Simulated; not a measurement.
# Si2Pt2, a composed functional: a self-consistent calculation at fixed positions

Program: an electronic-structure code (development build), plane waves with its own PAW datasets. The cell is a crystal's, with a point defect. It was generated, and needn't be a real material.

## Input

Lengths are in Å, energies in eV and positions fractional. Keys for the starting density, mixing and convergence are left out.

```yaml
crystal:
  lattice:
    - [0.009454, 4.079737, -0.080349]
    - [4.21694, 0.009454, 0.011943]
    - [2.099112, 2.139354, -4.905275]
  atoms:
    - { symbol: Si, position: [0.374061, 0.381286, 0.257149] }
    - { symbol: Si, position: [0.645861, 0.633193, 0.740064] }
    - { symbol: Pt, position: [0.760481, 0.256824, 0.498142] }
    - { symbol: Pt, position: [0.250608, 0.755306, 0.492703] }
kpoints:
  mp_grid: { grid: [5, 5, 4], shift: [0.5, 0.0, 0.5] }
magnetization:
  spin_polarized: false
scf:
  occupations: { method: fermi_dirac }
  lower_state_search: "off"
hamiltonian:
  pseudopotentials: { kind: paw }
  xc: { exchange: { slater: 0.61, rpw86: 0.39 }, correlation: pbe }
basis:
  ecutwfc: 420
```

## Result

- Free energy: -25887.9479 eV per cell, -6471.9870 eV per atom (its zero depends on the PAW datasets)
- Energy extrapolated to zero smearing: -25887.9011 eV per cell
- Valence electrons: 44
- k-points at the start of the run: 50
- Spin: not polarised

Electrons near each atom are the smooth valence density's integral over a sphere (radii in Å: Si 1.40, Pt 1.40). The spheres may overlap, only waves up to 11 Å⁻¹ are summed, and the values aren't ionic charges.

| Atom | Electrons |
|---|---|
| Si 1 | 3.84 |
| Si 2 | 3.80 |
| Pt 3 | 17.21 |
| Pt 4 | 17.22 |

Long-wave Fourier components of the smooth valence density, as its integral over the cell times exp(-iG·r), in electrons:

| h k l | d, Å | Re | Im |
|---|---|---|---|
| 0 0 1 | 4.868 | -29.5 | -0.85 |
| 0 1 0 | 3.878 | -2.62 | 0.12 |
| 0 1 1 | 3.861 | -1.78 | 0.08 |
| 1 0 1 | 3.814 | -3.74 | 0.14 |
| 1 0 0 | 3.709 | -1.30 | 0.10 |
| 1 1 1 | 2.938 | -19.2 | 0.72 |
| 1 -1 0 | 2.924 | -19.2 | -0.11 |
| 1 0 2 | 2.589 | 2.15 | -0.02 |
| 0 1 -1 | 2.579 | 0.77 | -0.05 |
| 0 1 2 | 2.565 | 0.27 | -0.04 |
| 1 -1 1 | 2.543 | 18.1 | 0.58 |
| 1 1 2 | 2.543 | 18.0 | -0.27 |
| 1 0 -1 | 2.492 | 0.57 | -0.05 |
| 1 1 0 | 2.489 | 17.5 | -1.26 |

This state isn't known to be the ground state.
